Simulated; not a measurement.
# S8Pr6, a composed functional: a self-consistent calculation at fixed positions

Program: an electronic-structure code (development build), plane waves with its own PAW datasets. The cell is a slab in vacuum. It was generated, and needn't be a real material.

## Input

Lengths are in Å, energies in eV and positions fractional. Keys for the starting density, mixing and convergence are left out.

```yaml
crystal:
  lattice:
    - [7.417232, 0.0, 0.0]
    - [-2.466752, 6.986436, 0.0]
    - [0.0, 0.0, 22.48129485]
  atoms:
    - { symbol: S, position: [0.797106, 0.818726, 0.56844306] }
    - { symbol: S, position: [0.279161, 0.813899, 0.46117604] }
    - { symbol: S, position: [0.95612, 0.316516, 0.38582014] }
    - { symbol: S, position: [0.529631, 0.248239, 0.51810914] }
    - { symbol: S, position: [0.095, 0.576717, 0.60819168] }
    - { symbol: S, position: [0.529881, 0.51734, 0.44059762] }
    - { symbol: S, position: [0.048398, 0.221529, 0.51996253] }
    - { symbol: S, position: [0.959094, 0.794968, 0.3780921] }
    - { symbol: Pr, position: [0.243977, 0.989551, 0.57275593] }
    - { symbol: Pr, position: [0.794766, 0.146633, 0.6219079] }
    - { symbol: Pr, position: [0.671152, 0.956608, 0.44850944] }
    - { symbol: Pr, position: [0.420107, 0.526702, 0.55185732] }
    - { symbol: Pr, position: [0.281274, 0.195004, 0.41546047] }
    - { symbol: Pr, position: [0.927762, 0.542786, 0.48194314] }
kpoints:
  mp_grid: { grid: [3, 3, 1], shift: [0.0, 0.5, 0.0] }
magnetization:
  spin_polarized: false
scf:
  occupations: { method: fermi_dirac }
  lower_state_search: "off"
hamiltonian:
  pseudopotentials: { kind: paw }
  xc: { exchange: { rpw86: 0.27, b88: 0.73 }, correlation: pbe }
efield:
  axis: 3
  dipole_correction: true
  amplitude: -0.138
basis:
  ecutwfc: 420
```

## Result

- Free energy: -49098.8633 eV per cell, -3507.0617 eV per atom (its zero depends on the PAW datasets)
- Energy extrapolated to zero smearing: -49097.3979 eV per cell
- Valence electrons: 126
- k-points at the start of the run: 5
- Spin: not polarised

Electrons near each atom are the smooth valence density's integral over a sphere (radii in Å: S 1.32, Pr 1.40). The spheres may overlap, only waves up to 11 Å⁻¹ are summed, and the values aren't ionic charges.

| Atom | Electrons |
|---|---|
| S 1 | 5.32 |
| S 2 | 5.37 |
| S 3 | 5.21 |
| S 4 | 5.51 |
| S 5 | 5.26 |
| S 6 | 5.46 |
| S 7 | 5.37 |
| S 8 | 5.11 |
| Pr 9 | 10.44 |
| Pr 10 | 10.40 |
| Pr 11 | 10.32 |
| Pr 12 | 10.51 |
| Pr 13 | 10.43 |
| Pr 14 | 10.37 |

Long-wave Fourier components of the smooth valence density, as its integral over the cell times exp(-iG·r), in electrons:

| h k l | d, Å | Re | Im |
|---|---|---|---|
| 0 0 1 | 22.481 | -110 | 2.57 |
| 0 0 2 | 11.241 | 70.9 | -3.18 |
| 0 0 3 | 7.494 | -26.4 | 1.43 |
| 1 0 0 | 6.994 | 6.57 | -2.01 |
| 0 1 0 | 6.986 | 4.62 | -7.63 |
| 1 0 1 | 6.678 | -4.46 | 2.13 |
| 1 0 -1 | 6.678 | -1.73 | 3.71 |
| 0 1 1 | 6.672 | -2.03 | 7.34 |
| 0 1 -1 | 6.672 | -3.27 | 3.83 |
| 1 -1 0 | 6.052 | 1.24 | 1.06 |
| 1 0 2 | 5.938 | -4.07 | -3.90 |
| 1 0 -2 | 5.938 | -5.24 | -5.09 |
| 0 1 2 | 5.934 | -2.11 | -2.78 |
| 0 1 -2 | 5.934 | -2.25 | 1.27 |

This state isn't known to be the ground state.
